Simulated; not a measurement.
# N2CH3, PBE: a self-consistent calculation at fixed positions

Program: an electronic-structure code (development build), plane waves with its own PAW datasets. The system is an isolated atom, molecule or cluster in a periodic box.

## Input

Lengths are in Å, energies in eV and positions fractional. Keys for the starting density, mixing and convergence are left out.

```yaml
crystal:
  lattice:
    - [11.233908, 0.0, 0.0]
    - [0.0, 11.714839, 0.0]
    - [0.0, 0.0, 10.171462]
  atoms:
    - { symbol: "N", position: [0.504108409, 0.372120278, 0.453494087] }
    - { symbol: "N", position: [0.433197516, 0.45660369, 0.46156186] }
    - { symbol: C, position: [0.462663632, 0.549246024, 0.546505913], spin: 1.0 }
    - { symbol: H, position: [0.587433698, 0.382721041, 0.502137227] }
    - { symbol: H, position: [0.412566302, 0.627879722, 0.50549993] }
    - { symbol: H, position: [0.555285801, 0.567597212, 0.542228443] }
kpoints:
  mp_grid: { grid: [1, 1, 1], shift: [0.0, 0.0, 0.0] }
magnetization:
  spin_polarized: true
scf:
  occupations: { method: fermi_dirac }
hamiltonian:
  pseudopotentials: { kind: paw }
  xc: pbe
basis:
  ecutwfc: 420
```

## Result

- Free energy: -1063.0256 eV per cell, -177.1709 eV per atom (its zero depends on the PAW datasets)
- Energy extrapolated to zero smearing: -1063.0122 eV per cell
- Valence electrons: 17
- k-points at the start of the run: 1
- Spin: collinear
- Total spin moment of the cell: about 1.0 μB

Electrons near each atom are the smooth valence density's integral over a sphere (radii in Å: N 1.02, C 1.06, H 0.66). The spheres may overlap, only waves up to 11 Å⁻¹ are summed, and the values aren't ionic charges. The spin moments are the program's own, from other spheres that don't overlap.

| Atom | Electrons | Spin moment, μB |
|---|---|---|
| N 1 | 5.34 | 0.10 |
| N 2 | 5.45 | -0.02 |
| C 3 | 4.33 | 0.13 |
| H 4 | 0.89 | 0.01 |
| H 5 | 0.79 | 0.00 |
| H 6 | 0.91 | 0.00 |

Long-wave Fourier components of the smooth valence density, as its integral over the cell times exp(-iG·r), in electrons:

| h k l | d, Å | Re | Im |
|---|---|---|---|
| 0 1 0 | 11.715 | -13.9 | -3.32 |
| 1 0 0 | 11.234 | -15.5 | -2.57 |
| 0 0 1 | 10.171 | -15.7 | -1.27 |
| 1 1 0 | 8.108 | 13.0 | 5.56 |
| 1 -1 0 | 8.108 | 12.4 | -0.76 |
| 0 1 1 | 7.680 | 11.1 | 3.87 |
| 0 1 -1 | 7.680 | 14.7 | 2.23 |
| 1 0 1 | 7.540 | 14.1 | 3.54 |
| 1 0 -1 | 7.540 | 14.6 | 1.19 |
| 1 1 1 | 6.340 | -10.0 | -5.68 |
| 1 1 -1 | 6.340 | -14.0 | -4.54 |
| 1 -1 1 | 6.340 | -12.9 | -0.21 |
| 1 -1 -1 | 6.340 | -10.0 | 1.60 |
| 0 2 0 | 5.857 | 7.01 | 4.15 |

This state isn't known to be the ground state.
